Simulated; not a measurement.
# F6CuO2, r2SCAN: a self-consistent calculation at fixed positions

Program: an electronic-structure code (development build), plane waves with its own PAW datasets. The cell is a known structure type with other elements put in, at an estimated volume. It was generated, and needn't be a real material.

## Input

Lengths are in Å, energies in eV and positions fractional. Keys for the starting density, mixing and convergence are left out.

```yaml
crystal:
  lattice:
    - [4.844481, 0.0, 0.0]
    - [-1.018278, 4.7612, 0.0]
    - [-0.059234, -0.99946, 4.808669]
  atoms:
    - { symbol: F, position: [0.0836, 0.7671, 0.6794] }
    - { symbol: F, position: [0.9164, 0.2329, 0.3206] }
    - { symbol: F, position: [0.3057, 0.9531, 0.2026] }
    - { symbol: F, position: [0.6943, 0.0469, 0.7974] }
    - { symbol: Cu, position: [0.0, 0.0, 0.0] }
    - { symbol: O, position: [0.5392, 0.4276, 0.5536] }
    - { symbol: O, position: [0.4608, 0.5724, 0.4464] }
    - { symbol: F, position: [0.2282, 0.3219, 0.9101] }
    - { symbol: F, position: [0.7718, 0.6781, 0.0899] }
kpoints:
  mp_grid: { grid: [4, 4, 4], shift: [0.5, 0.5, 0.5] }
magnetization:
  spin_polarized: false
scf:
  occupations: { method: fermi_dirac }
  lower_state_search: "off"
hamiltonian:
  pseudopotentials: { kind: paw }
  xc: r2scan
basis:
  ecutwfc: 500
```

## Result

- Free energy: -12609.6438 eV per cell, -1401.0715 eV per atom (its zero depends on the PAW datasets)
- Energy extrapolated to zero smearing: -12609.5416 eV per cell
- Valence electrons: 73
- k-points at the start of the run: 32
- Spin: not polarised

Electrons near each atom are the smooth valence density's integral over a sphere (radii in Å: F 0.96, Cu 1.40, O 0.95). The spheres may overlap, only waves up to 11 Å⁻¹ are summed, and the values aren't ionic charges.

| Atom | Electrons |
|---|---|
| F 1 | 6.58 |
| F 2 | 6.58 |
| F 3 | 6.58 |
| F 4 | 6.58 |
| Cu 5 | 19.89 |
| O 6 | 6.16 |
| O 7 | 6.16 |
| F 8 | 6.58 |
| F 9 | 6.58 |

Long-wave Fourier components of the smooth valence density, as its integral over the cell times exp(-iG·r), in electrons:

| h k l | d, Å | Re | Im |
|---|---|---|---|
| 0 0 1 | 4.809 | 16.1 | 0.00 |
| 1 0 0 | 4.730 | 15.2 | 0.00 |
| 0 1 0 | 4.662 | 15.5 | 0.00 |
| 0 1 -1 | 3.750 | 21.7 | 0.00 |
| 1 -1 0 | 3.749 | 20.1 | 0.00 |
| 1 0 -1 | 3.470 | 18.5 | 0.00 |
| 1 0 1 | 3.282 | 18.6 | 0.00 |
| 1 -1 1 | 3.145 | 15.3 | 0.00 |
| 0 1 1 | 3.051 | 19.3 | 0.00 |
| 1 1 0 | 3.011 | 17.5 | 0.00 |
| 1 -1 -1 | 2.799 | 16.1 | 0.00 |
| 1 1 -1 | 2.768 | 15.0 | 0.00 |
| 0 0 2 | 2.404 | 8.31 | 0.00 |
| 1 1 1 | 2.380 | -21.3 | 0.00 |

This state isn't known to be the ground state.
